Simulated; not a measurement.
# N3VCa, r2SCAN with spin-orbit coupling: a self-consistent calculation at fixed positions

Program: an electronic-structure code (development build), plane waves with its own PAW datasets. The cell is a known structure type with other elements put in, at an estimated volume. It was generated, and needn't be a real material.

## Input

Lengths are in Å, energies in eV and positions fractional. Keys for the starting density, mixing and convergence are left out.

```yaml
crystal:
  lattice:
    - [3.966852, 0.0, 0.0]
    - [0.0, 3.966852, 0.0]
    - [0.0, 0.0, 3.966852]
  atoms:
    - { symbol: "N", position: [0.5, 0.5, 0.0] }
    - { symbol: "N", position: [0.0, 0.5, 0.5] }
    - { symbol: "N", position: [0.5, 0.0, 0.5] }
    - { symbol: V, position: [0.5, 0.5, 0.5], spin: 2, spin_axis: [0.82528, 0.50685, 0.24903] }
    - { symbol: Ca, position: [0.0, 0.0, 0.0] }
kpoints:
  mp_grid: { grid: [5, 5, 5], shift: [0.5, 0.5, 0.5] }
magnetization:
  noncollinear: true
  spin_orbit: true
scf:
  occupations: { method: fermi_dirac }
hamiltonian:
  pseudopotentials: { kind: paw_fr }
  xc: r2scan
basis:
  ecutwfc: 500
```

## Result

- Free energy: -5894.1310 eV per cell, -1178.8262 eV per atom (its zero depends on the PAW datasets)
- Energy extrapolated to zero smearing: -5894.0979 eV per cell
- Valence electrons: 38
- k-points at the start of the run: 63
- Spin: spinor wavefunctions
- Total spin moment of the cell: about (-1.6, -1.0, -0.5) μB

Electrons near each atom are the smooth valence density's integral over a sphere (radii in Å: N 1.02, V 1.40, Ca 1.40). The spheres may overlap, only waves up to 11 Å⁻¹ are summed, and the values aren't ionic charges. The spin moments are the program's own, under a smooth weight round each atom that overlaps its neighbours', so an atom can show some of a neighbour's spin and they needn't add up to the total.

| Atom | Electrons | Spin moment (x, y, z), μB |
|---|---|---|
| N 1 | 4.72 | -0.62, -0.38, -0.19 |
| N 2 | 4.72 | -0.62, -0.38, -0.19 |
| N 3 | 4.72 | -0.62, -0.38, -0.19 |
| V 4 | 13.20 | 0.44, 0.27, 0.13 |
| Ca 5 | 8.33 | -0.02, -0.01, -0.01 |

Long-wave Fourier components of the smooth valence density, as its integral over the cell times exp(-iG·r), in electrons:

| h k l | d, Å | Re | Im |
|---|---|---|---|
| 0 0 1 | 3.967 | -6.99 | 0.00 |
| 0 1 0 | 3.967 | -6.99 | 0.00 |
| 1 0 0 | 3.967 | -6.99 | 0.00 |
| 0 1 1 | 2.805 | 9.86 | 0.00 |
| 0 1 -1 | 2.805 | 9.86 | 0.00 |
| 1 0 1 | 2.805 | 9.86 | 0.00 |
| 1 0 -1 | 2.805 | 9.86 | 0.00 |
| 1 1 0 | 2.805 | 9.86 | 0.00 |
| 1 -1 0 | 2.805 | 9.86 | 0.00 |
| 1 1 1 | 2.290 | 5.36 | 0.00 |
| 1 1 -1 | 2.290 | 5.36 | 0.00 |
| 1 -1 1 | 2.290 | 5.36 | 0.00 |
| 1 -1 -1 | 2.290 | 5.36 | 0.00 |
| 0 0 2 | 1.983 | 15.0 | 0.00 |

This state isn't known to be the ground state.
